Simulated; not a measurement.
# BeTe, a composed functional: a self-consistent calculation at fixed positions

Program: an electronic-structure code (development build), plane waves with its own PAW datasets. The cell is disordered. It was generated, and needn't be a real material.

## Input

Lengths are in Å, energies in eV and positions fractional. Keys for the starting density, mixing and convergence are left out.

```yaml
crystal:
  lattice:
    - [3.378864, -0.275611, -0.655713]
    - [-0.239563, 3.090703, -0.185081]
    - [0.505522, -0.313403, 4.091368]
  atoms:
    - { symbol: Be, position: [0.109292, 0.393283, 0.748644] }
    - { symbol: Te, position: [0.641829, 0.992941, 0.183639] }
kpoints:
  mp_grid: { grid: [5, 6, 5], shift: [0.0, 0.5, 0.5] }
magnetization:
  spin_polarized: false
scf:
  occupations: { method: fermi_dirac }
  lower_state_search: "off"
hamiltonian:
  pseudopotentials: { kind: paw }
  xc: { exchange: { slater: 0.58, b88: 0.42 }, correlation: pbe }
basis:
  ecutwfc: 420
```

## Result

- Free energy: -6953.0653 eV per cell, -3476.5326 eV per atom (its zero depends on the PAW datasets)
- Energy extrapolated to zero smearing: -6953.0503 eV per cell
- Valence electrons: 18
- k-points at the start of the run: 75
- Spin: not polarised

Electrons near each atom are the smooth valence density's integral over a sphere (radii in Å: Be 1.31, Te 1.40). The spheres may overlap, only waves up to 11 Å⁻¹ are summed, and the values aren't ionic charges.

| Atom | Electrons |
|---|---|
| Be 1 | 1.30 |
| Te 2 | 14.00 |

Long-wave Fourier components of the smooth valence density, as its integral over the cell times exp(-iG·r), in electrons:

| h k l | d, Å | Re | Im |
|---|---|---|---|
| 0 0 1 | 4.077 | 4.69 | -9.71 |
| 1 0 0 | 3.405 | -6.00 | 7.63 |
| 0 1 0 | 3.036 | 9.13 | 0.15 |
| 1 0 -1 | 2.729 | -8.40 | -2.43 |
| 0 1 -1 | 2.639 | 2.87 | 7.89 |
| 1 0 1 | 2.511 | 3.67 | 7.08 |
| 1 -1 0 | 2.463 | -4.63 | 6.39 |
| 0 1 1 | 2.272 | 3.16 | -6.33 |
| 1 -1 1 | 2.171 | 3.25 | 5.78 |
| 1 1 0 | 2.110 | -4.21 | 4.78 |
| 1 -1 -1 | 2.051 | -6.04 | -1.33 |
| 0 0 2 | 2.038 | -4.05 | -4.50 |
| 1 1 -1 | 2.010 | -5.72 | -1.84 |
| 0 1 -2 | 1.828 | -3.76 | 3.70 |

This state isn't known to be the ground state.
